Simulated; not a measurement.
# Zn5Cd, r2SCAN: a self-consistent calculation at fixed positions

Program: an electronic-structure code (development build), plane waves with its own PAW datasets. The cell is a known structure type with other elements put in, then strained and with its atoms displaced. It was generated, and needn't be a real material.

## Input

Lengths are in Å, energies in eV and positions fractional. Keys for the starting density, mixing and convergence are left out.

```yaml
crystal:
  lattice:
    - [2.658125, 4.605487, 0.002068]
    - [-2.658944, 4.60596, 0.000997]
    - [0.000834, 0.001378, 4.144512]
  atoms:
    - { symbol: Zn, position: [0.232757, 0.367812, 0.982218] }
    - { symbol: Zn, position: [0.689928, 0.682565, 0.950433] }
    - { symbol: Cd, position: [0.911438, 0.987058, 0.973371] }
    - { symbol: Zn, position: [0.531787, 0.512153, 0.507721] }
    - { symbol: Zn, position: [0.475352, 0.058035, 0.52671] }
    - { symbol: Zn, position: [0.045436, 0.551974, 0.497717] }
kpoints:
  mp_grid: { grid: [4, 4, 4], shift: [0.0, 0.0, 0.5] }
magnetization:
  spin_polarized: false
scf:
  occupations: { method: fermi_dirac }
  lower_state_search: "off"
hamiltonian:
  pseudopotentials: { kind: paw }
  xc: r2scan
basis:
  ecutwfc: 500
```

## Result

- Free energy: -24894.7351 eV per cell, -4149.1225 eV per atom (its zero depends on the PAW datasets)
- Energy extrapolated to zero smearing: -24894.6946 eV per cell
- Valence electrons: 80
- k-points at the start of the run: 32
- Spin: not polarised

Electrons near each atom are the smooth valence density's integral over a sphere (radii in Å: Zn 1.40, Cd 1.40). The spheres may overlap, only waves up to 11 Å⁻¹ are summed, and the values aren't ionic charges.

| Atom | Electrons |
|---|---|
| Zn 1 | 11.56 |
| Zn 2 | 11.53 |
| Cd 3 | 18.74 |
| Zn 4 | 11.29 |
| Zn 5 | 11.43 |
| Zn 6 | 11.65 |

Long-wave Fourier components of the smooth valence density, as its integral over the cell times exp(-iG·r), in electrons:

| h k l | d, Å | Re | Im |
|---|---|---|---|
| 1 1 0 | 4.606 | -10.3 | 13.8 |
| 0 1 0 | 4.605 | -4.67 | 3.50 |
| 1 0 0 | 4.605 | 1.26 | 5.71 |
| 0 0 1 | 4.144 | 5.58 | 8.74 |
| 1 1 1 | 3.082 | 5.16 | 1.18 |
| 1 0 1 | 3.082 | 15.3 | 7.41 |
| 0 1 -1 | 3.081 | 14.5 | 0.31 |
| 0 1 1 | 3.081 | 11.7 | 3.47 |
| 1 1 -1 | 3.080 | 5.46 | 4.57 |
| 1 0 -1 | 3.079 | 20.5 | 9.19 |
| 1 2 0 | 2.659 | 15.0 | 7.68 |
| 2 1 0 | 2.659 | 11.6 | 24.6 |
| 1 -1 0 | 2.659 | 17.1 | 6.01 |
| 2 2 0 | 2.303 | 20.0 | -2.67 |

This state isn't known to be the ground state.
